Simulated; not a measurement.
# SiIrF3, r2SCAN: a self-consistent calculation at fixed positions

Program: an electronic-structure code (development build), plane waves with its own PAW datasets. The cell is a known structure type with other elements put in, at an estimated volume. It was generated, and needn't be a real material.

## Input

Lengths are in Å, energies in eV and positions fractional. Keys for the starting density, mixing and convergence are left out.

```yaml
crystal:
  lattice:
    - [3.78991186, 0.0, 0.0]
    - [0.0, 3.78991186, 0.0]
    - [0.0, 0.0, 3.78991186]
  atoms:
    - { symbol: Si, position: [0.5, 0.5, 0.5] }
    - { symbol: Ir, position: [0.0, 0.0, 0.0] }
    - { symbol: F, position: [0.0, 0.5, 0.0] }
    - { symbol: F, position: [0.5, 0.0, 0.0] }
    - { symbol: F, position: [0.0, 0.0, 0.5] }
kpoints:
  mp_grid: { grid: [5, 5, 5], shift: [0.0, 0.0, 0.0] }
magnetization:
  spin_polarized: false
scf:
  occupations: { method: fermi_dirac }
  lower_state_search: "off"
hamiltonian:
  pseudopotentials: { kind: paw }
  xc: r2scan
basis:
  ecutwfc: 500
```

## Result

- Free energy: -15006.7722 eV per cell, -3001.3544 eV per atom (its zero depends on the PAW datasets)
- Energy extrapolated to zero smearing: -15006.7259 eV per cell
- Valence electrons: 42
- k-points at the start of the run: 10
- Spin: not polarised

Electrons near each atom are the smooth valence density's integral over a sphere (radii in Å: Si 1.40, Ir 1.40, F 0.96). The spheres may overlap, only waves up to 11 Å⁻¹ are summed, and the values aren't ionic charges.

| Atom | Electrons |
|---|---|
| Si 1 | 2.73 |
| Ir 2 | 17.24 |
| F 3 | 6.93 |
| F 4 | 6.93 |
| F 5 | 6.93 |

Long-wave Fourier components of the smooth valence density, as its integral over the cell times exp(-iG·r), in electrons:

| h k l | d, Å | Re | Im |
|---|---|---|---|
| 0 0 1 | 3.790 | 16.2 | 0.00 |
| 0 1 0 | 3.790 | 16.2 | 0.00 |
| 1 0 0 | 3.790 | 16.2 | 0.00 |
| 0 1 1 | 2.680 | 4.43 | 0.00 |
| 0 1 -1 | 2.680 | 4.43 | 0.00 |
| 1 0 1 | 2.680 | 4.43 | 0.00 |
| 1 0 -1 | 2.680 | 4.43 | 0.00 |
| 1 1 0 | 2.680 | 4.43 | 0.00 |
| 1 -1 0 | 2.680 | 4.43 | 0.00 |
| 1 1 1 | 2.188 | -6.46 | 0.00 |
| 1 1 -1 | 2.188 | -6.46 | 0.00 |
| 1 -1 1 | 2.188 | -6.46 | 0.00 |
| 1 -1 -1 | 2.188 | -6.46 | 0.00 |
| 0 0 2 | 1.895 | 16.5 | 0.00 |

This state isn't known to be the ground state.
